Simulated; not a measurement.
# RbO2Fe3, PBEsol with spin-orbit coupling: a self-consistent calculation at fixed positions

Program: an electronic-structure code (development build), plane waves with its own PAW datasets. The cell is a known structure type with other elements put in, at an estimated volume. It was generated, and needn't be a real material.

## Input

Lengths are in Å, energies in eV and positions fractional. Keys for the starting density, mixing and convergence are left out.

```yaml
crystal:
  lattice:
    - [2.5605506, 4.43500083, 0.0]
    - [-2.5605506, 4.43500083, 0.0]
    - [0.0, 0.0, 5.3083883]
  atoms:
    - { symbol: Rb, position: [0.0, 0.0, 0.5] }
    - { symbol: O, position: [0.3333, 0.3334, 0.19] }
    - { symbol: O, position: [0.6667, 0.6666, 0.81] }
    - { symbol: Fe, position: [0.5, 0.0, 0.0], spin: 4, spin_axis: [0.04612, -0.97208, 0.23006] }
    - { symbol: Fe, position: [0.5, 0.5, 0.0], spin: 4, spin_axis: [0.04612, -0.97208, 0.23006] }
    - { symbol: Fe, position: [0.0, 0.5, 0.0], spin: 4, spin_axis: [0.04612, -0.97208, 0.23006] }
kpoints:
  mp_grid: { grid: [4, 4, 4], shift: [0.0, 0.0, 0.5] }
magnetization:
  noncollinear: true
  spin_orbit: true
scf:
  occupations: { method: fermi_dirac }
hamiltonian:
  pseudopotentials: { kind: paw_fr }
  xc: pbesol
basis:
  ecutwfc: 420
```

## Result

- Free energy: -17683.9656 eV per cell, -2947.3276 eV per atom (its zero depends on the PAW datasets)
- Energy extrapolated to zero smearing: -17683.8754 eV per cell
- Valence electrons: 69
- k-points at the start of the run: 32
- Spin: spinor wavefunctions
- Total spin moment of the cell: about (0.0, 0.0, 7.6) μB

Electrons near each atom are the smooth valence density's integral over a sphere (radii in Å: Rb 1.40, O 0.95, Fe 1.40). The spheres may overlap, only waves up to 11 Å⁻¹ are summed, and the values aren't ionic charges. The spin moments are the program's own, under a smooth weight round each atom that overlaps its neighbours', so an atom can show some of a neighbour's spin and they needn't add up to the total.

| Atom | Electrons | Spin moment (x, y, z), μB |
|---|---|---|
| Rb 1 | 7.45 | 0.00, 0.00, -0.01 |
| O 2 | 5.81 | 0.00, 0.00, 0.71 |
| O 3 | 5.81 | 0.00, 0.00, 0.71 |
| Fe 4 | 16.39 | 0.37, -0.22, 2.35 |
| Fe 5 | 16.39 | 0.00, 0.42, 2.35 |
| Fe 6 | 16.39 | -0.37, -0.22, 2.35 |

Long-wave Fourier components of the smooth valence density, as its integral over the cell times exp(-iG·r), in electrons:

| h k l | d, Å | Re | Im |
|---|---|---|---|
| 0 0 1 | 5.308 | 39.7 | 0.00 |
| 0 1 0 | 4.435 | -12.6 | 0.00 |
| 1 0 0 | 4.435 | -12.6 | 0.00 |
| 1 1 0 | 4.435 | -12.6 | 0.00 |
| 0 1 1 | 3.404 | -26.1 | 0.00 |
| 0 1 -1 | 3.404 | -11.1 | 0.00 |
| 1 0 1 | 3.404 | -26.1 | 0.00 |
| 1 0 -1 | 3.404 | -11.1 | 0.00 |
| 1 1 1 | 3.404 | -11.1 | 0.00 |
| 1 1 -1 | 3.404 | -26.1 | 0.00 |
| 0 0 2 | 2.654 | 29.3 | 0.00 |
| 1 -1 0 | 2.561 | 0.91 | 0.00 |
| 1 2 0 | 2.561 | 0.91 | 0.00 |
| 2 1 0 | 2.561 | 0.91 | 0.00 |

This state isn't known to be the ground state.
